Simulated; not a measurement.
# BaN2Sn2, r2SCAN with spin-orbit coupling: a self-consistent calculation at fixed positions

Program: an electronic-structure code (development build), plane waves with its own PAW datasets. The cell is a known structure type with other elements put in, then strained and with its atoms displaced. It was generated, and needn't be a real material.

## Input

Lengths are in Å, energies in eV and positions fractional. Keys for the starting density, mixing and convergence are left out.

```yaml
crystal:
  lattice:
    - [-0.02756, 4.369436, 0.004034]
    - [4.410483, -0.02756, 0.00521]
    - [2.185315, 2.166178, -5.234646]
  atoms:
    - { symbol: Ba, position: [0.951846, 0.992045, 0.050099] }
    - { symbol: "N", position: [0.714509, 0.271213, 0.490993] }
    - { symbol: "N", position: [0.250367, 0.787991, 0.476796] }
    - { symbol: Sn, position: [0.343845, 0.394038, 0.240463] }
    - { symbol: Sn, position: [0.577246, 0.580512, 0.802332] }
kpoints:
  mp_grid: { grid: [5, 5, 4], shift: [0.5, 0.5, 0.0] }
magnetization:
  noncollinear: true
  spin_orbit: true
scf:
  occupations: { method: fermi_dirac }
hamiltonian:
  pseudopotentials: { kind: paw_fr }
  xc: r2scan
basis:
  ecutwfc: 500
```

## Result

- Free energy: -18771.3074 eV per cell, -3754.2615 eV per atom (its zero depends on the PAW datasets)
- Energy extrapolated to zero smearing: -18771.2569 eV per cell
- Valence electrons: 48
- k-points at the start of the run: 51
- Spin: spinor wavefunctions, with every site's spin moment under 0.01 μB

Electrons near each atom are the smooth valence density's integral over a sphere (radii in Å: Ba 1.40, N 1.02, Sn 1.40). The spheres may overlap, only waves up to 11 Å⁻¹ are summed, and the values aren't ionic charges.

| Atom | Electrons |
|---|---|
| Ba 1 | 7.46 |
| N 2 | 4.42 |
| N 3 | 4.42 |
| Sn 4 | 12.45 |
| Sn 5 | 12.39 |

Long-wave Fourier components of the smooth valence density, as its integral over the cell times exp(-iG·r), in electrons:

| h k l | d, Å | Re | Im |
|---|---|---|---|
| 0 0 1 | 5.239 | 1.79 | -3.57 |
| 0 1 0 | 4.068 | -11.1 | -1.11 |
| 0 1 1 | 4.061 | -9.17 | -0.64 |
| 1 0 0 | 4.035 | -10.4 | -2.17 |
| 1 0 1 | 4.030 | -10.2 | -1.80 |
| 1 -1 0 | 3.124 | 13.2 | 1.63 |
| 1 1 1 | 3.085 | 12.9 | 3.15 |
| 0 1 -1 | 2.741 | 7.46 | 2.31 |
| 0 1 2 | 2.735 | 10.2 | -3.11 |
| 1 0 -1 | 2.731 | 10.3 | 4.40 |
| 1 0 2 | 2.726 | 8.82 | -1.05 |
| 1 -1 1 | 2.683 | 13.3 | 2.32 |
| 1 -1 -1 | 2.683 | 8.92 | 2.86 |
| 1 1 0 | 2.662 | 11.9 | 1.69 |

This state isn't known to be the ground state.
